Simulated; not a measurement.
# NiSnF6, PBE +U: a self-consistent calculation at fixed positions

Program: an electronic-structure code (development build), plane waves with its own PAW datasets. The cell is strained, with displaced atoms. It was generated, and needn't be a real material.

## Input

Lengths are in Å, energies in eV and positions fractional. Keys for the starting density, mixing and convergence are left out.

```yaml
crystal:
  lattice:
    - [2.614782, 4.502018, -0.002231]
    - [-2.571698, 4.477143, -0.001058]
    - [-2.587103, 1.482395, 4.65091]
  atoms:
    - { symbol: Ni, position: [0.498192, 0.020708, 0.492354] }
    - { symbol: Sn, position: [0.964727, 0.026675, 0.986314] }
    - { symbol: F, position: [0.406005, 0.576439, 0.20209] }
    - { symbol: F, position: [0.012476, 0.173016, 0.261419] }
    - { symbol: F, position: [0.793341, 0.800343, 0.228344] }
    - { symbol: F, position: [0.587326, 0.424676, 0.781791] }
    - { symbol: F, position: [0.994452, 0.77898, 0.763844] }
    - { symbol: F, position: [0.178579, 0.23057, 0.72841] }
kpoints:
  mp_grid: { grid: [4, 5, 4], shift: [0.5, 0.0, 0.0] }
magnetization:
  spin_polarized: true
scf:
  occupations: { method: fermi_dirac }
hamiltonian:
  pseudopotentials: { kind: paw }
  xc: pbe
  hubbard:
    projectors: all-electron-ortho-atomic
    sites: [{ species: Ni, l: d, u_eff: 3.17 }]
basis:
  ecutwfc: 420
```

## Result

- Free energy: -16711.6155 eV per cell, -2088.9519 eV per atom (its zero depends on the PAW datasets)
- Energy extrapolated to zero smearing: -16711.6155 eV per cell
- Valence electrons: 74
- k-points at the start of the run: 40
- Spin: collinear
- Total spin moment of the cell: about 2.0 μB

Electrons near each atom are the smooth valence density's integral over a sphere (radii in Å: Ni 1.38, Sn 1.40, F 0.96). The spheres may overlap, only waves up to 11 Å⁻¹ are summed, and the values aren't ionic charges. The spin moments are the program's own, from other spheres that don't overlap.

| Atom | Electrons | Spin moment, μB |
|---|---|---|
| Ni 1 | 16.41 | 1.78 |
| Sn 2 | 13.16 | 0.00 |
| F 3 | 6.67 | 0.04 |
| F 4 | 6.67 | 0.03 |
| F 5 | 6.74 | 0.02 |
| F 6 | 6.81 | 0.01 |
| F 7 | 6.65 | 0.04 |
| F 8 | 6.68 | 0.03 |

Eigenvalues of the Hubbard occupation matrices (spin up; spin down):

- Ni 1 3d: 1.00 1.00 1.00 1.00 1.00; 0.09 0.11 1.00 1.00 1.00

Long-wave Fourier components of the smooth valence density, as the integral over the cell of the density times exp(-iG·r), in electrons:

| h k l | d, Å | Re | Im |
|---|---|---|---|
| 0 0 1 | 4.651 | -1.67 | 0.28 |
| 1 0 0 | 4.290 | 1.18 | 1.90 |
| 1 1 0 | 4.275 | 0.47 | 3.08 |
| 0 1 1 | 4.259 | -1.76 | 0.22 |
| 1 0 -1 | 3.789 | 17.0 | 1.20 |
| 1 1 1 | 3.774 | 22.7 | 0.79 |
| 0 1 0 | 3.765 | 19.3 | -3.05 |
| 1 0 1 | 2.758 | 21.3 | 4.71 |
| 1 1 -1 | 2.755 | 25.9 | 0.47 |
| 0 1 2 | 2.751 | 24.8 | 0.25 |
| 2 1 0 | 2.603 | 5.38 | -0.12 |
| 1 -1 -1 | 2.593 | 4.15 | 4.40 |
| 1 2 1 | 2.582 | 7.97 | -3.98 |
| 1 0 -2 | 2.374 | -8.49 | -0.08 |

This state isn't known to be the ground state.
